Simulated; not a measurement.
# Ge2GaLi4, PBE: a self-consistent calculation at fixed positions

Program: an electronic-structure code (development build), plane waves with its own PAW datasets. The cell is a known structure type with other elements put in, then strained and with its atoms displaced. It was generated, and needn't be a real material.

## Input

Lengths are in Å, energies in eV and positions fractional. Keys for the starting density, mixing and convergence are left out.

```yaml
crystal:
  lattice:
    - [4.476942, 0.002972, -0.155416]
    - [-2.235897, 3.925599, 0.02793]
    - [-2.450392, 1.228848, 6.415802]
  atoms:
    - { symbol: Ge, position: [0.481597, 0.669072, 0.161432] }
    - { symbol: Ge, position: [0.240466, 0.730106, 0.833719] }
    - { symbol: Ga, position: [0.191987, 0.891558, 0.342059] }
    - { symbol: Li, position: [0.836236, 0.059271, 0.511217] }
    - { symbol: Li, position: [0.634529, 0.279797, 0.097699] }
    - { symbol: Li, position: [0.97996, 0.971795, 0.990391] }
    - { symbol: Li, position: [0.551124, 0.429393, 0.6426] }
kpoints:
  mp_grid: { grid: [5, 5, 3], shift: [0.5, 0.5, 0.5] }
magnetization:
  spin_polarized: false
scf:
  occupations: { method: fermi_dirac }
  lower_state_search: "off"
hamiltonian:
  pseudopotentials: { kind: paw }
  xc: pbe
basis:
  ecutwfc: 420
```

## Result

- Free energy: -13191.4284 eV per cell, -1884.4898 eV per atom (its zero depends on the PAW datasets)
- Energy extrapolated to zero smearing: -13191.3855 eV per cell
- Valence electrons: 53
- k-points at the start of the run: 38
- Spin: not polarised

Electrons near each atom are the smooth valence density's integral over a sphere (radii in Å: Ge 1.40, Ga 1.40, Li 1.40). The spheres may overlap, only waves up to 11 Å⁻¹ are summed, and the values aren't ionic charges.

| Atom | Electrons |
|---|---|
| Ge 1 | 13.26 |
| Ge 2 | 13.17 |
| Ga 3 | 12.00 |
| Li 4 | 2.71 |
| Li 5 | 2.96 |
| Li 6 | 3.05 |
| Li 7 | 2.65 |

Long-wave Fourier components of the smooth valence density, as its integral over the cell times exp(-iG·r), in electrons:

| h k l | d, Å | Re | Im |
|---|---|---|---|
| 0 0 1 | 6.342 | 7.14 | -8.78 |
| 0 1 0 | 3.864 | 3.06 | 23.6 |
| 1 -1 -1 | 3.841 | -1.63 | 16.7 |
| 1 0 0 | 3.753 | -6.77 | -17.3 |
| 1 0 -1 | 3.690 | -6.79 | -7.67 |
| 0 1 1 | 3.598 | -3.15 | 2.59 |
| 1 -1 0 | 3.538 | -7.01 | -0.10 |
| 0 0 2 | 3.171 | -9.22 | 4.64 |
| 1 -1 -2 | 3.080 | -7.38 | 15.4 |
| 0 1 -1 | 3.066 | -9.41 | 10.2 |
| 1 0 1 | 2.908 | -4.93 | 4.10 |
| 1 0 -2 | 2.821 | -11.4 | -4.09 |
| 0 1 2 | 2.699 | -4.66 | 0.04 |
| 1 -1 1 | 2.657 | -1.56 | 0.14 |

This state isn't known to be the ground state.
